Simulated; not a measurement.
# Pt3S4Tl2, PBE: a self-consistent calculation at fixed positions

Program: an electronic-structure code (development build), plane waves with its own PAW datasets. The cell is a known structure type with other elements put in, at an estimated volume. It was generated, and needn't be a real material.

## Input

Lengths are in Å, energies in eV and positions fractional. Keys for the starting density, mixing and convergence are left out.

```yaml
crystal:
  lattice:
    - [-5.120887, 0.0, 3.013118]
    - [5.120887, 0.0, 3.013118]
    - [0.0, 6.412897, 3.013118]
  atoms:
    - { symbol: Pt, position: [0.0, 0.0, 0.0] }
    - { symbol: S, position: [0.719, 0.049, 0.232] }
    - { symbol: S, position: [0.281, 0.951, 0.768] }
    - { symbol: S, position: [0.951, 0.281, 0.768] }
    - { symbol: S, position: [0.049, 0.719, 0.232] }
    - { symbol: Pt, position: [0.0, 0.5, 0.0] }
    - { symbol: Pt, position: [0.5, 0.0, 0.0] }
    - { symbol: Tl, position: [0.658, 0.658, 0.684] }
    - { symbol: Tl, position: [0.342, 0.342, 0.316] }
kpoints:
  mp_grid: { grid: [4, 4, 3], shift: [0.0, 0.0, 0.0] }
magnetization:
  spin_polarized: false
scf:
  occupations: { method: fermi_dirac }
  lower_state_search: "off"
hamiltonian:
  pseudopotentials: { kind: paw }
  xc: pbe
total_charge: 2
basis:
  ecutwfc: 420
```

## Result

- Free energy: -64088.2254 eV per cell, -7120.9139 eV per atom (its zero depends on the PAW datasets)
- Energy extrapolated to zero smearing: -64088.1030 eV per cell
- Valence electrons: 102
- k-points at the start of the run: 17
- Spin: not polarised

Electrons near each atom are the smooth valence density's integral over a sphere (radii in Å: Pt 1.40, S 1.32, Tl 1.40). The spheres may overlap, only waves up to 11 Å⁻¹ are summed, and the values aren't ionic charges.

| Atom | Electrons |
|---|---|
| Pt 1 | 17.37 |
| S 2 | 5.58 |
| S 3 | 5.58 |
| S 4 | 5.58 |
| S 5 | 5.58 |
| Pt 6 | 17.23 |
| Pt 7 | 17.23 |
| Tl 8 | 11.05 |
| Tl 9 | 11.05 |

Long-wave Fourier components of the smooth valence density, as its integral over the cell times exp(-iG·r), in electrons:

| h k l | d, Å | Re | Im |
|---|---|---|---|
| 0 0 1 | 6.413 | 41.0 | 0.00 |
| 1 -1 0 | 5.121 | -3.30 | 0.00 |
| 0 1 0 | 4.814 | 10.3 | 0.00 |
| 0 1 1 | 4.814 | 10.3 | 0.00 |
| 1 0 0 | 4.814 | 10.3 | 0.00 |
| 1 0 1 | 4.814 | 10.3 | 0.00 |
| 1 -1 1 | 4.002 | -21.1 | 0.00 |
| 1 -1 -1 | 4.002 | -21.1 | 0.00 |
| 0 1 2 | 3.301 | 23.1 | 0.00 |
| 0 1 -1 | 3.301 | 23.1 | 0.00 |
| 1 0 2 | 3.301 | 23.1 | 0.00 |
| 1 0 -1 | 3.301 | 23.1 | 0.00 |
| 0 0 2 | 3.206 | 13.3 | 0.00 |
| 1 1 1 | 3.013 | 13.3 | 0.00 |

This state isn't known to be the ground state.
